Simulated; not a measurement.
# Br12Sb4, LDA: a self-consistent calculation at fixed positions

Program: an electronic-structure code (development build), plane waves with its own PAW datasets. The cell matches entry 1534382 of the Crystallography Open Database, at 1.002 times its volume per atom.

## Input

Lengths are in Å, energies in eV and positions fractional. Keys for the starting density, mixing and convergence are left out.

```yaml
crystal:
  lattice:
    - [6.68531015, 0.0, 0.0]
    - [0.0, 8.2565582, 0.0]
    - [0.0, 0.0, 9.96791754]
  atoms:
    - { symbol: Br, position: [0.671, 0.075, 0.25] }
    - { symbol: Br, position: [0.329, 0.925, 0.75] }
    - { symbol: Br, position: [0.171, 0.425, 0.75] }
    - { symbol: Br, position: [0.829, 0.575, 0.25] }
    - { symbol: Br, position: [0.142, 0.184, 0.067] }
    - { symbol: Br, position: [0.858, 0.816, 0.567] }
    - { symbol: Br, position: [0.642, 0.316, 0.933] }
    - { symbol: Br, position: [0.358, 0.684, 0.433] }
    - { symbol: Br, position: [0.858, 0.816, 0.933] }
    - { symbol: Br, position: [0.142, 0.184, 0.433] }
    - { symbol: Br, position: [0.358, 0.684, 0.067] }
    - { symbol: Br, position: [0.642, 0.316, 0.567] }
    - { symbol: Sb, position: [0.0267, 0.995, 0.25] }
    - { symbol: Sb, position: [0.9733, 0.005, 0.75] }
    - { symbol: Sb, position: [0.5267, 0.505, 0.75] }
    - { symbol: Sb, position: [0.4733, 0.495, 0.25] }
kpoints:
  mp_grid: { grid: [3, 2, 2], shift: [0.0, 0.0, 0.5] }
magnetization:
  spin_polarized: false
scf:
  occupations: { method: fermi_dirac }
  lower_state_search: "off"
hamiltonian:
  pseudopotentials: { kind: paw }
  xc: lda
basis:
  ecutwfc: 420
```

## Result

- Free energy: -57677.5439 eV per cell, -3604.8465 eV per atom (its zero depends on the PAW datasets)
- Energy extrapolated to zero smearing: -57677.5439 eV per cell
- Valence electrons: 144
- k-points at the start of the run: 4
- Spin: not polarised

Electrons near each atom are the smooth valence density's integral over a sphere (radii in Å: Br 1.40, Sb 1.40). The spheres may overlap, only waves up to 11 Å⁻¹ are summed, and the values aren't ionic charges.

| Atom | Electrons |
|---|---|
| Br 1 | 6.07 |
| Br 2 | 6.07 |
| Br 3 | 6.07 |
| Br 4 | 6.07 |
| Br 5 | 6.04 |
| Br 6 | 6.04 |
| Br 7 | 6.04 |
| Br 8 | 6.04 |
| Br 9 | 6.04 |
| Br 10 | 6.04 |
| Br 11 | 6.04 |
| Br 12 | 6.04 |
| Sb 13 | 13.01 |
| Sb 14 | 13.01 |
| Sb 15 | 13.01 |
| Sb 16 | 13.01 |

Long-wave Fourier components of the smooth valence density, as its integral over the cell times exp(-iG·r), in electrons:

| h k l | d, Å | Re | Im |
|---|---|---|---|
| 1 0 1 | 5.552 | -2.91 | 0.00 |
| 1 0 -1 | 5.552 | 2.91 | 0.00 |
| 1 1 0 | 5.196 | 48.9 | 0.00 |
| 1 -1 0 | 5.196 | 48.9 | 0.00 |
| 0 0 2 | 4.984 | -40.3 | 0.00 |
| 1 1 1 | 4.607 | -3.57 | 0.00 |
| 1 1 -1 | 4.607 | 3.57 | 0.00 |
| 1 -1 1 | 4.607 | 3.57 | 0.00 |
| 1 -1 -1 | 4.607 | -3.57 | 0.00 |
| 0 2 0 | 4.128 | 29.9 | 0.00 |
| 0 2 1 | 3.814 | -19.9 | 0.00 |
| 0 2 -1 | 3.814 | 19.9 | 0.00 |
| 1 1 2 | 3.597 | -28.0 | 0.00 |
| 1 1 -2 | 3.597 | -28.0 | 0.00 |

This state isn't known to be the ground state.
